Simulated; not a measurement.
# PdAu, a composed functional: a self-consistent calculation at fixed positions

Program: an electronic-structure code (development build), plane waves with its own PAW datasets. The cell is a known structure type with other elements put in, then strained and with its atoms displaced. It was generated, and needn't be a real material.

## Input

Lengths are in Å, energies in eV and positions fractional. Keys for the starting density, mixing and convergence are left out.

```yaml
crystal:
  lattice:
    - [3.125903, -0.009307, 0.005887]
    - [-0.009307, 3.122698, 0.004055]
    - [0.005887, 0.004055, 3.11042]
  atoms:
    - { symbol: Pd, position: [0.9892, 0.961022, 0.004958] }
    - { symbol: Au, position: [0.491369, 0.479302, 0.482663] }
kpoints:
  mp_grid: { grid: [4, 4, 4], shift: [0, 0, 0] }
magnetization:
  spin_polarized: false
scf:
  occupations: { method: fermi_dirac }
hamiltonian:
  pseudopotentials: { kind: paw }
  xc:
    exchange: pbe
    correlation: pbe
    exx: { coeff: 0.167, omega: 0.223 }
basis:
  ecutwfc: 420
```

## Result

The hybrid ran on the mesh above. Its free energy and density were then corrected to a 6×6×6 mesh, by adding the change that a PBE run showed between the two meshes.

- Free energy: -20125.7413 eV per cell, -10062.8707 eV per atom (its zero depends on the PAW datasets)
- Valence electrons: 37
- k-points at the start of the run: 36
- Spin: not polarised

Electrons near each atom are the smooth valence density's integral over a sphere (radii in Å: Pd 1.40, Au 1.40). The spheres may overlap, only waves up to 11 Å⁻¹ are summed, and the values aren't ionic charges.

| Atom | Electrons |
|---|---|
| Pd 1 | 17.46 |
| Au 2 | 18.04 |

Long-wave Fourier components of the smooth valence density, as its integral over the cell times exp(-iG·r), in electrons:

| h k l | d, Å | Re | Im |
|---|---|---|---|
| 1 0 0 | 3.126 | -0.10 | 0.16 |
| 0 1 0 | 3.123 | -0.35 | 1.35 |
| 0 0 1 | 3.110 | -0.02 | -1.69 |
| 1 -1 0 | 2.216 | 16.7 | -2.13 |
| 1 0 1 | 2.209 | 16.7 | 1.65 |
| 0 1 1 | 2.207 | 16.3 | 3.76 |
| 1 1 0 | 2.203 | 16.2 | 4.12 |
| 0 1 -1 | 2.201 | 16.4 | 2.49 |
| 1 0 -1 | 2.201 | 16.6 | 0.39 |
| 1 -1 1 | 1.805 | 0.28 | -1.49 |
| 1 -1 -1 | 1.804 | 0.45 | 0.16 |
| 1 1 1 | 1.801 | 0.42 | 0.05 |
| 1 1 -1 | 1.794 | 0.07 | 1.65 |
| 2 0 0 | 1.563 | 8.85 | 1.09 |

This state isn't known to be the ground state.
